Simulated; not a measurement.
# Zn2Al3O8, a composed functional: a self-consistent calculation at fixed positions

Program: an electronic-structure code (development build), plane waves with its own PAW datasets. The cell is a crystal's, with a point defect. It was generated, and needn't be a real material.

## Input

Lengths are in Å, energies in eV and positions fractional. Keys for the starting density, mixing and convergence are left out.

```yaml
crystal:
  lattice:
    - [0.099117, 3.935921, 3.977777]
    - [4.191556, -0.029243, 4.106137]
    - [4.080933, 3.953657, 0.08138]
  atoms:
    - { symbol: Zn, position: [0.140682, 0.13463, 0.109479] }
    - { symbol: Zn, position: [0.867113, 0.865125, 0.895847] }
    - { symbol: Al, position: [0.539369, 0.482855, 0.514377] }
    - { symbol: Al, position: [0.996475, 0.52378, 0.492028] }
    - { symbol: Al, position: [0.514804, 0.482972, 0.021203] }
    - { symbol: O, position: [0.27088, 0.24805, 0.286071] }
    - { symbol: O, position: [0.267504, 0.749006, 0.763472] }
    - { symbol: O, position: [0.245271, 0.277827, 0.736759] }
    - { symbol: O, position: [0.781311, 0.269608, 0.759671] }
    - { symbol: O, position: [0.733588, 0.226262, 0.274621] }
    - { symbol: O, position: [0.730871, 0.742251, 0.732902] }
    - { symbol: O, position: [0.222302, 0.702261, 0.273362] }
    - { symbol: O, position: [0.744067, 0.722469, 0.271484] }
kpoints:
  mp_grid: { grid: [4, 4, 4], shift: [0.5, 0.0, 0.5] }
magnetization:
  spin_polarized: false
scf:
  occupations: { method: fermi_dirac }
  lower_state_search: "off"
hamiltonian:
  pseudopotentials: { kind: paw }
  xc: { exchange: { pbe: 0.72, b88: 0.28 }, correlation: pbe }
basis:
  ecutwfc: 420
```

## Result

- Free energy: -12801.7296 eV per cell, -984.7484 eV per atom (its zero depends on the PAW datasets)
- Energy extrapolated to zero smearing: -12801.5757 eV per cell
- Valence electrons: 81
- k-points at the start of the run: 32
- Spin: not polarised

Electrons near each atom are the smooth valence density's integral over a sphere (radii in Å: Zn 1.40, Al 1.40, O 0.95). The spheres may overlap, only waves up to 11 Å⁻¹ are summed, and the values aren't ionic charges.

| Atom | Electrons |
|---|---|
| Zn 1 | 12.40 |
| Zn 2 | 12.59 |
| Al 3 | 3.21 |
| Al 4 | 4.73 |
| Al 5 | 3.65 |
| O 6 | 5.62 |
| O 7 | 5.61 |
| O 8 | 5.73 |
| O 9 | 5.84 |
| O 10 | 5.66 |
| O 11 | 5.66 |
| O 12 | 5.87 |
| O 13 | 5.86 |

Long-wave Fourier components of the smooth valence density, as its integral over the cell times exp(-iG·r), in electrons:

| h k l | d, Å | Re | Im |
|---|---|---|---|
| 0 1 0 | 4.737 | 5.53 | -0.18 |
| 1 1 1 | 4.691 | -5.05 | 0.33 |
| 0 0 1 | 4.570 | 10.4 | -0.21 |
| 1 0 0 | 4.542 | 11.1 | 0.17 |
| 0 1 1 | 4.082 | 2.19 | 0.22 |
| 1 1 0 | 3.997 | -2.29 | 0.98 |
| 1 0 1 | 3.959 | 0.10 | 0.41 |
| 1 2 1 | 2.933 | -18.1 | 0.82 |
| 1 -1 0 | 2.846 | 16.3 | 0.84 |
| 1 1 2 | 2.839 | -16.2 | 2.30 |
| 0 1 -1 | 2.829 | 16.4 | 0.74 |
| 2 1 1 | 2.797 | -15.7 | 0.12 |
| 1 0 -1 | 2.785 | 15.4 | -0.44 |
| 0 2 1 | 2.490 | -15.0 | 0.09 |

This state isn't known to be the ground state.
